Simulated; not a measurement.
# Cd2Ge2Li4S8, r2SCAN: a self-consistent calculation at fixed positions

Program: an electronic-structure code (development build), plane waves with its own PAW datasets. The cell is strained, with displaced atoms. It was generated, and needn't be a real material.

## Input

Lengths are in Å, energies in eV and positions fractional. Keys for the starting density, mixing and convergence are left out.

```yaml
crystal:
  lattice:
    - [7.727953, 0.03505, -0.009268]
    - [0.031029, 6.853672, -0.001128]
    - [-0.007628, -0.001049, 6.338671]
  atoms:
    - { symbol: Cd, position: [0.008338, 0.86218, 0.410061] }
    - { symbol: Cd, position: [0.473618, 0.175965, 0.867757] }
    - { symbol: Ge, position: [0.512504, 0.843766, 0.34729] }
    - { symbol: Ge, position: [0.005075, 0.201303, 0.887099] }
    - { symbol: Li, position: [0.755459, 0.702993, 0.85606] }
    - { symbol: Li, position: [0.731554, 0.346782, 0.361628] }
    - { symbol: Li, position: [0.245654, 0.721683, 0.850093] }
    - { symbol: Li, position: [0.292786, 0.33371, 0.385644] }
    - { symbol: S, position: [0.956888, 0.841372, 0.761479] }
    - { symbol: S, position: [0.498508, 0.143341, 0.307712] }
    - { symbol: S, position: [0.734004, 0.672373, 0.218896] }
    - { symbol: S, position: [0.742036, 0.330402, 0.756693] }
    - { symbol: S, position: [0.281061, 0.676743, 0.249992] }
    - { symbol: S, position: [0.201953, 0.335255, 0.776682] }
    - { symbol: S, position: [0.469394, 0.807218, 0.732023] }
    - { symbol: S, position: [0.998717, 0.192667, 0.240697] }
kpoints:
  mp_grid: { grid: [3, 3, 3], shift: [0.5, 0.0, 0.0] }
magnetization:
  spin_polarized: false
scf:
  occupations: { method: fermi_dirac }
  lower_state_search: "off"
hamiltonian:
  pseudopotentials: { kind: paw }
  xc: r2scan
basis:
  ecutwfc: 500
```

## Result

- Free energy: -33221.4665 eV per cell, -2076.3417 eV per atom (its zero depends on the PAW datasets)
- Energy extrapolated to zero smearing: -33221.4665 eV per cell
- Valence electrons: 128
- k-points at the start of the run: 14
- Spin: not polarised

Electrons near each atom are the smooth valence density's integral over a sphere (radii in Å: Cd 1.40, Ge 1.40, Li 1.40, S 1.32). The spheres may overlap, only waves up to 11 Å⁻¹ are summed, and the values aren't ionic charges.

| Atom | Electrons |
|---|---|
| Cd 1 | 18.82 |
| Cd 2 | 18.72 |
| Ge 3 | 13.35 |
| Ge 4 | 13.42 |
| Li 5 | 3.46 |
| Li 6 | 2.91 |
| Li 7 | 3.23 |
| Li 8 | 2.96 |
| S 9 | 5.49 |
| S 10 | 5.59 |
| S 11 | 5.38 |
| S 12 | 5.35 |
| S 13 | 5.38 |
| S 14 | 5.74 |
| S 15 | 5.38 |
| S 16 | 5.39 |

Long-wave Fourier components of the smooth valence density, as the integral over the cell of the density times exp(-iG·r), in electrons:

| h k l | d, Å | Re | Im |
|---|---|---|---|
| 1 0 0 | 7.728 | -0.93 | -2.55 |
| 0 1 0 | 6.854 | 26.7 | -2.56 |
| 0 0 1 | 6.339 | -0.88 | 2.32 |
| 1 1 0 | 5.151 | -2.29 | 2.64 |
| 1 -1 0 | 5.105 | 3.39 | -6.06 |
| 1 0 -1 | 4.907 | -8.54 | 0.23 |
| 1 0 1 | 4.895 | -4.13 | -2.45 |
| 0 1 -1 | 4.654 | -32.3 | -25.6 |
| 0 1 1 | 4.653 | 20.6 | -31.2 |
| 1 1 -1 | 4.001 | -5.26 | -0.66 |
| 1 1 1 | 3.994 | -13.3 | -10.6 |
| 1 -1 -1 | 3.978 | -8.59 | 5.42 |
| 1 -1 1 | 3.973 | 1.84 | 2.39 |
| 2 0 0 | 3.864 | 43.2 | 3.28 |

This state isn't known to be the ground state.
